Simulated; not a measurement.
# Bi4La2Au2, a composed functional: a self-consistent calculation at fixed positions

Program: an electronic-structure code (development build), plane waves with its own PAW datasets. The cell is a known structure type with other elements put in, at an estimated volume, with no exact symmetry. It was generated, and needn't be a real material.

## Input

Lengths are in Å, energies in eV and positions fractional. Keys for the starting density, mixing and convergence are left out.

```yaml
crystal:
  lattice:
    - [4.69810758, -0.01912751, -0.02159329]
    - [-0.01912751, 4.65340749, 0.05763378]
    - [-0.0464081, 0.12387043, 9.7377954]
  atoms:
    - { symbol: Bi, position: [0.259826, 0.249811, 0.831621] }
    - { symbol: Bi, position: [0.769027, 0.761842, 0.176867] }
    - { symbol: La, position: [0.752206, 0.756406, 0.763041] }
    - { symbol: La, position: [0.240936, 0.255992, 0.232471] }
    - { symbol: Bi, position: [0.743277, 0.249679, 0.481443] }
    - { symbol: Bi, position: [0.25242, 0.750365, 0.502678] }
    - { symbol: Au, position: [0.728378, 0.24993, 0.015029] }
    - { symbol: Au, position: [0.223259, 0.773386, 0.994331] }
kpoints:
  mp_grid: { grid: [3, 3, 1], shift: [0, 0, 0] }
magnetization:
  spin_polarized: false
scf:
  occupations: { method: fermi_dirac }
hamiltonian:
  pseudopotentials: { kind: paw }
  xc:
    exchange: pbe
    correlation: pbe
    exx: { coeff: 0.294, omega: 0.265 }
basis:
  ecutwfc: 420
```

## Result

The hybrid ran on the mesh above. Its free energy and density were then corrected to a 4×4×2 mesh, by adding the change that a PBE run showed between the two meshes.

- Free energy: -88425.6485 eV per cell, -11053.2061 eV per atom (its zero depends on the PAW datasets)
- Valence electrons: 120
- k-points at the start of the run: 5
- Spin: not polarised

Electrons near each atom are the smooth valence density's integral over a sphere (radii in Å: Bi 1.40, La 1.40, Au 1.40). The spheres may overlap, only waves up to 11 Å⁻¹ are summed, and the values aren't ionic charges.

| Atom | Electrons |
|---|---|
| Bi 1 | 12.99 |
| Bi 2 | 12.99 |
| La 3 | 8.14 |
| La 4 | 8.19 |
| Bi 5 | 12.87 |
| Bi 6 | 12.86 |
| Au 7 | 17.99 |
| Au 8 | 18.00 |

Long-wave Fourier components of the smooth valence density, as its integral over the cell times exp(-iG·r), in electrons:

| h k l | d, Å | Re | Im |
|---|---|---|---|
| 0 0 1 | 9.735 | 23.1 | -2.78 |
| 0 0 2 | 4.868 | 26.8 | 0.71 |
| 1 0 0 | 4.698 | 0.99 | -0.02 |
| 0 1 0 | 4.652 | 3.17 | -0.24 |
| 1 0 -1 | 4.246 | -8.16 | 1.05 |
| 0 1 1 | 4.239 | 5.41 | -1.00 |
| 1 0 1 | 4.216 | 10.9 | -2.24 |
| 0 1 -1 | 4.157 | -0.57 | -0.71 |
| 0 1 2 | 3.406 | 13.4 | -0.82 |
| 1 0 -2 | 3.396 | -14.6 | -0.22 |
| 1 0 2 | 3.365 | 12.9 | -2.10 |
| 0 1 -2 | 3.322 | -10.1 | -0.18 |
| 1 -1 0 | 3.319 | -15.7 | -6.32 |
| 1 1 0 | 3.292 | 16.4 | 4.59 |

This state isn't known to be the ground state.
